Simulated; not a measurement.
# Rb3In, a composed functional: a self-consistent calculation at fixed positions

Program: an electronic-structure code (development build), plane waves with its own PAW datasets. The cell is a known structure type with other elements put in, at an estimated volume. It was generated, and needn't be a real material.

## Input

Lengths are in Å, energies in eV and positions fractional. Keys for the starting density, mixing and convergence are left out.

```yaml
crystal:
  lattice:
    - [0.0, 4.368955, 4.368955]
    - [4.368955, 0.0, 4.368955]
    - [4.368955, 4.368955, 0.0]
  atoms:
    - { symbol: Rb, position: [0.5, 0.5, 0.5] }
    - { symbol: Rb, position: [0.75, 0.75, 0.75] }
    - { symbol: In, position: [0.0, 0.0, 0.0] }
    - { symbol: Rb, position: [0.25, 0.25, 0.25] }
kpoints:
  mp_grid: { grid: [4, 4, 4], shift: [0.0, 0.0, 0.0] }
magnetization:
  spin_polarized: false
scf:
  occupations: { method: fermi_dirac, width: 0.0156 }
  lower_state_search: "off"
hamiltonian:
  pseudopotentials: { kind: paw }
  xc: { exchange: { slater: 0.85, b88: 0.15 }, correlation: pbe }
basis:
  ecutwfc: 420
```

## Result

- Free energy: -14887.2113 eV per cell, -3721.8028 eV per atom (its zero depends on the PAW datasets)
- Energy extrapolated to zero smearing: -14887.2064 eV per cell
- Valence electrons: 40
- k-points at the start of the run: 8
- Spin: not polarised

Electrons near each atom are the smooth valence density's integral over a sphere (radii in Å: Rb 1.40, In 1.40). The spheres may overlap, only waves up to 11 Å⁻¹ are summed, and the values aren't ionic charges.

| Atom | Electrons |
|---|---|
| Rb 1 | 7.45 |
| Rb 2 | 7.46 |
| In 3 | 11.34 |
| Rb 4 | 7.46 |

Long-wave Fourier components of the smooth valence density, as its integral over the cell times exp(-iG·r), in electrons:

| h k l | d, Å | Re | Im |
|---|---|---|---|
| 0 0 1 | 5.045 | 4.09 | 0.00 |
| 0 1 0 | 5.045 | 4.09 | 0.00 |
| 1 0 0 | 5.045 | 4.09 | 0.00 |
| 1 1 1 | 5.045 | 4.09 | 0.00 |
| 0 1 1 | 4.369 | 3.85 | 0.00 |
| 1 0 1 | 4.369 | 3.85 | 0.00 |
| 1 1 0 | 4.369 | 3.85 | 0.00 |
| 0 1 -1 | 3.089 | 20.5 | 0.00 |
| 1 0 -1 | 3.089 | 20.5 | 0.00 |
| 1 1 2 | 3.089 | 20.5 | 0.00 |
| 1 2 1 | 3.089 | 20.5 | 0.00 |
| 1 -1 0 | 3.089 | 20.5 | 0.00 |
| 2 1 1 | 3.089 | 20.5 | 0.00 |
| 0 1 2 | 2.635 | 3.13 | 0.00 |

This state isn't known to be the ground state.
